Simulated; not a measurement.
# CNOH3, a composed functional: a self-consistent calculation at fixed positions

Program: an electronic-structure code (development build), plane waves with its own PAW datasets. The system is an isolated atom, molecule or cluster in a periodic box.

## Input

Lengths are in Å, energies in eV and positions fractional. Keys for the starting density, mixing and convergence are left out.

```yaml
crystal:
  lattice:
    - [13.197128, 0.0, 0.0]
    - [0.0, 13.023242, 0.0]
    - [0.0, 0.0, 14.00556]
  atoms:
    - { symbol: C, position: [0.469680007, 0.492435876, 0.472793006] }
    - { symbol: "N", position: [0.568403164, 0.513157602, 0.531776432] }
    - { symbol: O, position: [0.575578224, 0.569911371, 0.600076802] }
    - { symbol: H, position: [0.424421776, 0.568353049, 0.482851603] }
    - { symbol: H, position: [0.48971354, 0.483834765, 0.399923198] }
    - { symbol: H, position: [0.446362437, 0.430088629, 0.504925864] }
kpoints:
  mp_grid: { grid: [1, 1, 1], shift: [0.0, 0.0, 0.0] }
magnetization:
  spin_polarized: true
scf:
  occupations: { method: fermi_dirac }
hamiltonian:
  pseudopotentials: { kind: paw }
  xc: { exchange: { slater: 0.46, rpw86: 0.54 }, correlation: pbe }
total_charge: 1
basis:
  ecutwfc: 420
```

## Result

- Free energy: -1222.5651 eV per cell, -203.7608 eV per atom (its zero depends on the PAW datasets)
- Energy extrapolated to zero smearing: -1222.5644 eV per cell
- Valence electrons: 17
- k-points at the start of the run: 1
- Spin: collinear
- Total spin moment of the cell: about 1.0 μB

Electrons near each atom are the smooth valence density's integral over a sphere (radii in Å: C 1.06, N 1.02, O 0.95, H 0.66). The spheres may overlap, only waves up to 11 Å⁻¹ are summed, and the values aren't ionic charges. The spin moments are the program's own, from other spheres that don't overlap.

| Atom | Electrons | Spin moment, μB |
|---|---|---|
| C 1 | 4.54 | 0.03 |
| N 2 | 5.34 | 0.18 |
| O 3 | 5.75 | 0.24 |
| H 4 | 0.75 | 0.01 |
| H 5 | 0.87 | 0.00 |
| H 6 | 0.99 | 0.00 |

Long-wave Fourier components of the smooth valence density, as its integral over the cell times exp(-iG·r), in electrons:

| h k l | d, Å | Re | Im |
|---|---|---|---|
| 0 0 1 | 14.006 | -15.3 | 3.07 |
| 1 0 0 | 13.197 | -15.4 | 3.10 |
| 0 1 0 | 13.023 | -15.9 | 2.53 |
| 1 0 1 | 9.605 | 11.8 | -5.14 |
| 1 0 -1 | 9.605 | 15.9 | 0.04 |
| 0 1 1 | 9.537 | 12.8 | -4.75 |
| 0 1 -1 | 9.537 | 15.9 | 0.68 |
| 1 1 0 | 9.270 | 13.2 | -5.03 |
| 1 -1 0 | 9.270 | 15.6 | -0.67 |
| 1 1 1 | 7.730 | -8.80 | 5.71 |
| 1 1 -1 | 7.730 | -15.2 | 2.49 |
| 1 -1 1 | 7.730 | -13.5 | 3.55 |
| 1 -1 -1 | 7.730 | -14.6 | -2.35 |
| 0 0 2 | 7.003 | 10.9 | -4.79 |

This state isn't known to be the ground state.
